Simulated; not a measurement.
# Zr6Al2Fe, a composed functional: a self-consistent calculation at fixed positions

Program: an electronic-structure code (development build), plane waves with its own PAW datasets. The cell is strained, with displaced atoms. It was generated, and needn't be a real material.

## Input

Lengths are in Å, energies in eV and positions fractional. Keys for the starting density, mixing and convergence are left out.

```yaml
crystal:
  lattice:
    - [7.862875, -0.031013, -0.012904]
    - [-3.958295, 6.901201, -0.049019]
    - [-0.005474, -0.027174, 3.315883]
  atoms:
    - { symbol: Zr, position: [0.271034, 0.990532, 0.480522] }
    - { symbol: Zr, position: [0.756358, 0.766997, 0.524101] }
    - { symbol: Zr, position: [0.999299, 0.254924, 0.489631] }
    - { symbol: Al, position: [0.332077, 0.674859, 0.530812] }
    - { symbol: Al, position: [0.649835, 0.30809, 0.459786] }
    - { symbol: Fe, position: [0.055558, 0.023702, 0.004123] }
    - { symbol: Zr, position: [0.575181, 0.986103, 0.027335] }
    - { symbol: Zr, position: [0.380698, 0.402817, 0.999321] }
    - { symbol: Zr, position: [0.988247, 0.608341, 0.978228] }
kpoints:
  mp_grid: { grid: [3, 3, 5], shift: [0.0, 0.0, 0.5] }
magnetization:
  spin_polarized: false
scf:
  occupations: { method: fermi_dirac }
  lower_state_search: "off"
hamiltonian:
  pseudopotentials: { kind: paw }
  xc: { exchange: { rpbe: 0.62, b88: 0.38 }, correlation: pbe }
basis:
  ecutwfc: 420
```

## Result

- Free energy: -30729.4191 eV per cell, -3414.3799 eV per atom (its zero depends on the PAW datasets)
- Energy extrapolated to zero smearing: -30729.2668 eV per cell
- Valence electrons: 94
- k-points at the start of the run: 23
- Spin: not polarised

Electrons near each atom are the smooth valence density's integral over a sphere (radii in Å: Zr 1.40, Al 1.40, Fe 1.40). The spheres may overlap, only waves up to 11 Å⁻¹ are summed, and the values aren't ionic charges.

| Atom | Electrons |
|---|---|
| Zr 1 | 10.37 |
| Zr 2 | 10.02 |
| Zr 3 | 10.08 |
| Al 4 | 2.34 |
| Al 5 | 2.22 |
| Fe 6 | 16.03 |
| Zr 7 | 10.18 |
| Zr 8 | 10.01 |
| Zr 9 | 10.01 |

Long-wave Fourier components of the smooth valence density, as its integral over the cell times exp(-iG·r), in electrons:

| h k l | d, Å | Re | Im |
|---|---|---|---|
| 0 1 0 | 6.885 | 17.9 | -0.27 |
| 1 -1 0 | 6.851 | 14.0 | -2.28 |
| 1 0 0 | 6.805 | 14.5 | -6.73 |
| 1 -2 0 | 3.978 | -4.99 | -0.59 |
| 1 1 0 | 3.950 | -6.55 | -5.46 |
| 2 -1 0 | 3.931 | -0.36 | -7.19 |
| 0 2 0 | 3.442 | 14.5 | -0.12 |
| 2 -2 0 | 3.426 | 14.2 | 0.71 |
| 2 0 0 | 3.402 | 13.3 | -3.41 |
| 0 0 1 | 3.316 | 10.4 | -0.83 |
| 0 1 -1 | 3.006 | 3.86 | 1.41 |
| 1 0 -1 | 2.994 | 3.48 | -5.98 |
| 1 -1 1 | 2.990 | 4.50 | -1.80 |
| 1 -1 -1 | 2.978 | 3.73 | -3.91 |

This state isn't known to be the ground state.
